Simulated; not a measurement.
# Rh4Sb4, a composed functional: a self-consistent calculation at fixed positions

Program: an electronic-structure code (development build), plane waves with its own PAW datasets. The cell is strained, with displaced atoms. It was generated, and needn't be a real material.

## Input

Lengths are in Å, energies in eV and positions fractional. Keys for the starting density, mixing and convergence are left out.

```yaml
crystal:
  lattice:
    - [6.654037, 0.139104, 0.122789]
    - [0.130736, 5.886729, 0.077787]
    - [0.075151, 0.050656, 3.930778]
  atoms:
    - { symbol: Rh, position: [0.205838, 0.01413, 0.254271] }
    - { symbol: Rh, position: [0.798003, 0.993484, 0.740573] }
    - { symbol: Rh, position: [0.704537, 0.493425, 0.739002] }
    - { symbol: Rh, position: [0.296076, 0.483411, 0.246174] }
    - { symbol: Sb, position: [0.601854, 0.218946, 0.22858] }
    - { symbol: Sb, position: [0.404968, 0.787138, 0.785003] }
    - { symbol: Sb, position: [0.101866, 0.288933, 0.77386] }
    - { symbol: Sb, position: [0.91411, 0.734837, 0.269497] }
kpoints:
  mp_grid: { grid: [2, 2, 3], shift: [0, 0, 0] }
magnetization:
  spin_polarized: false
scf:
  occupations: { method: fermi_dirac }
hamiltonian:
  pseudopotentials: { kind: paw }
  xc:
    exchange: hjs_pbesol
    correlation: pbesol
    exx: { coeff: 0.267, omega: 0.199 }
basis:
  ecutwfc: 420
```

## Result

The hybrid ran on the mesh above. Its free energy and density were then corrected to a 3×3×5 mesh, by adding the change that a PBEsol run showed between the two meshes.

- Free energy: -51181.3717 eV per cell, -6397.6715 eV per atom (its zero depends on the PAW datasets)
- Valence electrons: 128
- k-points at the start of the run: 8
- Spin: not polarised

Electrons near each atom are the smooth valence density's integral over a sphere (radii in Å: Rh 1.40, Sb 1.40). The spheres may overlap, only waves up to 11 Å⁻¹ are summed, and the values aren't ionic charges.

| Atom | Electrons |
|---|---|
| Rh 1 | 16.50 |
| Rh 2 | 16.47 |
| Rh 3 | 16.40 |
| Rh 4 | 16.49 |
| Sb 5 | 13.23 |
| Sb 6 | 13.16 |
| Sb 7 | 13.21 |
| Sb 8 | 13.20 |

Long-wave Fourier components of the smooth valence density, as its integral over the cell times exp(-iG·r), in electrons:

| h k l | d, Å | Re | Im |
|---|---|---|---|
| 1 0 0 | 6.646 | 0.46 | -0.72 |
| 0 1 0 | 5.881 | 1.14 | -2.68 |
| 1 1 0 | 4.500 | 6.40 | 1.86 |
| 1 -1 0 | 4.315 | 10.4 | -0.27 |
| 0 0 1 | 3.928 | 2.36 | -0.26 |
| 1 0 1 | 3.437 | -26.5 | -3.76 |
| 1 0 -1 | 3.328 | 20.4 | -2.93 |
| 2 0 0 | 3.323 | -25.5 | -0.46 |
| 0 1 1 | 3.305 | -1.97 | -2.83 |
| 0 1 -1 | 3.229 | 1.98 | -0.69 |
| 1 1 1 | 3.026 | 28.9 | -1.85 |
| 2 1 0 | 2.947 | -31.8 | 6.02 |
| 0 2 0 | 2.941 | 9.94 | 5.17 |
| 1 -1 1 | 2.913 | -29.3 | 1.22 |

This state isn't known to be the ground state.
